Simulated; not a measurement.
# MnPd2In, a composed functional: a self-consistent calculation at fixed positions

Program: an electronic-structure code (development build), plane waves with its own PAW datasets. The cell is a known structure type with other elements put in, then strained and with its atoms displaced. It was generated, and needn't be a real material.

## Input

Lengths are in Å, energies in eV and positions fractional. Keys for the starting density, mixing and convergence are left out.

```yaml
crystal:
  lattice:
    - [-0.070515, 3.127049, 3.183729]
    - [3.149305, -0.049625, 3.162839]
    - [3.113009, 3.069863, -0.013329]
  atoms:
    - { symbol: Mn, position: [0.472086, 0.518556, 0.518136], spin: 4.5 }
    - { symbol: Pd, position: [0.295599, 0.180587, 0.224154], spin: 1.0 }
    - { symbol: Pd, position: [0.747634, 0.766335, 0.738865], spin: 1.0 }
    - { symbol: In, position: [0.933512, 0.02715, 0.008615], spin: 0.0 }
kpoints:
  mp_grid: { grid: [3, 3, 3], shift: [0, 0, 0] }
magnetization:
  spin_polarized: true
scf:
  occupations: { method: fermi_dirac, width: 0.0112 }
  lower_state_search: full
hamiltonian:
  pseudopotentials: { kind: paw }
  xc:
    exchange: pbe
    correlation: pbe
    exx: [{ coeff: 0.298, omega: 0.636 }, { coeff: 0.077 }]
basis:
  ecutwfc: 420
```

## Result

The hybrid ran on the mesh above. Its free energy and density were then corrected to a 5×5×5 mesh, by adding the change that a PBE run showed between the two meshes.

- Free energy: -23453.3807 eV per cell, -5863.3452 eV per atom (its zero depends on the PAW datasets)
- Valence electrons: 64
- Spin: collinear
- Total spin moment of the cell: about 4.5 μB

Electrons near each atom are the smooth valence density's integral over a sphere (radii in Å: Mn 1.40, Pd 1.40, In 1.40). The spheres may overlap, only waves up to 11 Å⁻¹ are summed, and the values aren't ionic charges. The spin moments are the program's own, from other spheres that don't overlap.

| Atom | Electrons | Spin moment, μB |
|---|---|---|
| Mn 1 | 14.21 | 4.23 |
| Pd 2 | 17.63 | 0.17 |
| Pd 3 | 17.54 | 0.16 |
| In 4 | 11.83 | -0.01 |

Long-wave Fourier components of the smooth valence density, as the integral over the cell of the density times exp(-iG·r), in electrons:

| h k l | d, Å | Re | Im |
|---|---|---|---|
| 1 0 0 | 3.702 | -7.27 | 2.17 |
| 0 1 0 | 3.670 | 4.38 | 1.03 |
| 0 0 1 | 3.612 | -1.37 | 0.97 |
| 1 1 1 | 3.593 | -7.14 | 1.67 |
| 1 1 0 | 3.180 | -5.93 | 1.84 |
| 0 1 1 | 3.165 | -4.15 | -10.7 |
| 1 0 1 | 3.122 | -6.16 | 3.93 |
| 1 -1 0 | 2.261 | 28.0 | 0.75 |
| 1 0 -1 | 2.255 | 29.6 | 0.65 |
| 1 2 1 | 2.231 | 28.6 | 3.53 |
| 2 1 1 | 2.230 | 30.0 | 4.32 |
| 0 1 -1 | 2.225 | 30.5 | 0.18 |
| 1 1 2 | 2.186 | 29.2 | 3.64 |
| 1 -1 -1 | 1.931 | 2.70 | -2.78 |

This state isn't known to be the ground state. The atoms' spin moments are those before the correction to the finer mesh.
